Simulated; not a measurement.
# Sn4O4, a composed functional: a self-consistent calculation at fixed positions

Program: an electronic-structure code (development build), plane waves with its own PAW datasets. The cell is a known structure type with other elements put in, at an estimated volume, with no exact symmetry. It was generated, and needn't be a real material.

## Input

Lengths are in Å, energies in eV and positions fractional. Keys for the starting density, mixing and convergence are left out.

```yaml
crystal:
  lattice:
    - [2.39968314, 2.7650042, 0.01502677]
    - [2.43229725, -2.79351308, 0.00620835]
    - [-0.047227, -0.01714375, -10.76534413]
  atoms:
    - { symbol: Sn, position: [0.019661, 0.016, 0.9803] }
    - { symbol: Sn, position: [0.040263, 0.95791, 0.494129] }
    - { symbol: Sn, position: [0.502146, 0.531558, 0.740535] }
    - { symbol: Sn, position: [0.568288, 0.450853, 0.234158] }
    - { symbol: O, position: [0.434359, 0.965474, 0.643006] }
    - { symbol: O, position: [0.627721, 0.099257, 0.121329] }
    - { symbol: O, position: [0.055623, 0.527549, 0.635303] }
    - { symbol: O, position: [0.911138, 0.445238, 0.123445] }
kpoints:
  mp_grid: { grid: [5, 5, 2], shift: [0.0, 0.5, 0.5] }
magnetization:
  spin_polarized: false
scf:
  occupations: { method: fermi_dirac, width: 0.1278 }
  lower_state_search: "off"
hamiltonian:
  pseudopotentials: { kind: paw }
  xc: { exchange: { rpbe: 0.62, slater: 0.38 }, correlation: pbe }
basis:
  ecutwfc: 420
```

## Result

- Free energy: -26045.1867 eV per cell, -3255.6483 eV per atom (its zero depends on the PAW datasets)
- Energy extrapolated to zero smearing: -26045.1219 eV per cell
- Valence electrons: 80
- k-points at the start of the run: 25
- Spin: not polarised

Electrons near each atom are the smooth valence density's integral over a sphere (radii in Å: Sn 1.40, O 0.95). The spheres may overlap, only waves up to 11 Å⁻¹ are summed, and the values aren't ionic charges.

| Atom | Electrons |
|---|---|
| Sn 1 | 12.12 |
| Sn 2 | 12.10 |
| Sn 3 | 12.52 |
| Sn 4 | 13.26 |
| O 5 | 5.71 |
| O 6 | 5.85 |
| O 7 | 5.69 |
| O 8 | 5.89 |

Long-wave Fourier components of the smooth valence density, as its integral over the cell times exp(-iG·r), in electrons:

| h k l | d, Å | Re | Im |
|---|---|---|---|
| 0 0 1 | 10.765 | 1.30 | 2.09 |
| 0 0 2 | 5.383 | -1.74 | -21.5 |
| 0 1 0 | 3.668 | -0.47 | -2.02 |
| 1 0 0 | 3.625 | 1.24 | 2.88 |
| 0 0 3 | 3.588 | 0.44 | -0.18 |
| 0 1 -1 | 3.477 | 8.29 | -9.00 |
| 0 1 1 | 3.467 | -9.02 | -6.76 |
| 1 0 -1 | 3.445 | -10.3 | 8.58 |
| 1 0 1 | 3.427 | 10.4 | 7.32 |
| 0 1 -2 | 3.038 | 33.7 | -3.95 |
| 0 1 2 | 3.025 | 28.4 | 7.34 |
| 1 0 -2 | 3.019 | 28.2 | -9.67 |
| 1 0 2 | 2.995 | 34.5 | -1.59 |
| 1 -1 0 | 2.779 | 10.7 | -7.85 |

This state isn't known to be the ground state.
